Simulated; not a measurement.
# Ce2Si2Ir, a composed functional: a self-consistent calculation at fixed positions

Program: an electronic-structure code (development build), plane waves with its own PAW datasets. The cell is a known structure type with other elements put in, then strained and with its atoms displaced. It was generated, and needn't be a real material.

## Input

Lengths are in Å, energies in eV and positions fractional. Keys for the starting density, mixing and convergence are left out.

```yaml
crystal:
  lattice:
    - [-0.090938, -0.12358, 4.162162]
    - [4.360928, -3.007616, 2.073575]
    - [4.367313, 2.883021, -2.266543]
  atoms:
    - { symbol: Ce, position: [0.481102, 0.722239, 0.662323] }
    - { symbol: Ce, position: [0.452917, 0.277949, 0.246064] }
    - { symbol: Si, position: [0.846685, 0.693696, 0.28069] }
    - { symbol: Si, position: [0.249642, 0.281451, 0.729999] }
    - { symbol: Ir, position: [0.005049, 0.969146, 0.018062] }
kpoints:
  mp_grid: { grid: [4, 2, 2], shift: [0, 0, 0] }
magnetization:
  spin_polarized: false
scf:
  occupations: { method: fermi_dirac }
hamiltonian:
  pseudopotentials: { kind: paw }
  xc:
    exchange: hjs_pbesol
    correlation: pbesol
    exx: { coeff: 0.328, omega: 0.24 }
basis:
  ecutwfc: 420
```

## Result

The hybrid ran on the mesh above. Its free energy and density were then corrected to a 6×4×4 mesh, by adding the change that a PBEsol run showed between the two meshes.

- Free energy: -26146.4969 eV per cell, -5229.2994 eV per atom (its zero depends on the PAW datasets)
- Valence electrons: 49
- k-points at the start of the run: 12
- Spin: not polarised

Electrons near each atom are the smooth valence density's integral over a sphere (radii in Å: Ce 1.40, Si 1.40, Ir 1.40). The spheres may overlap, only waves up to 11 Å⁻¹ are summed, and the values aren't ionic charges.

| Atom | Electrons |
|---|---|
| Ce 1 | 9.28 |
| Ce 2 | 9.28 |
| Si 3 | 3.62 |
| Si 4 | 3.51 |
| Ir 5 | 15.99 |

Long-wave Fourier components of the smooth valence density, as its integral over the cell times exp(-iG·r), in electrons:

| h k l | d, Å | Re | Im |
|---|---|---|---|
| 0 1 0 | 4.874 | 9.38 | 2.57 |
| 0 0 1 | 4.737 | 8.90 | -2.70 |
| 0 1 1 | 4.359 | 4.82 | -2.56 |
| 1 0 -1 | 3.817 | 12.9 | 1.68 |
| 1 1 0 | 3.685 | 9.36 | 3.00 |
| 1 1 -1 | 3.471 | 0.46 | 3.89 |
| 1 0 0 | 3.274 | 1.83 | -2.76 |
| 0 1 -1 | 2.879 | 15.0 | 0.34 |
| 1 0 -2 | 2.741 | 14.4 | -0.39 |
| 1 2 0 | 2.690 | 15.2 | 4.46 |
| 1 -1 -1 | 2.688 | 15.4 | -1.72 |
| 0 2 1 | 2.627 | 11.5 | 3.35 |
| 0 1 2 | 2.563 | 11.6 | 1.90 |
| 1 1 1 | 2.553 | 13.5 | 3.03 |

This state isn't known to be the ground state.
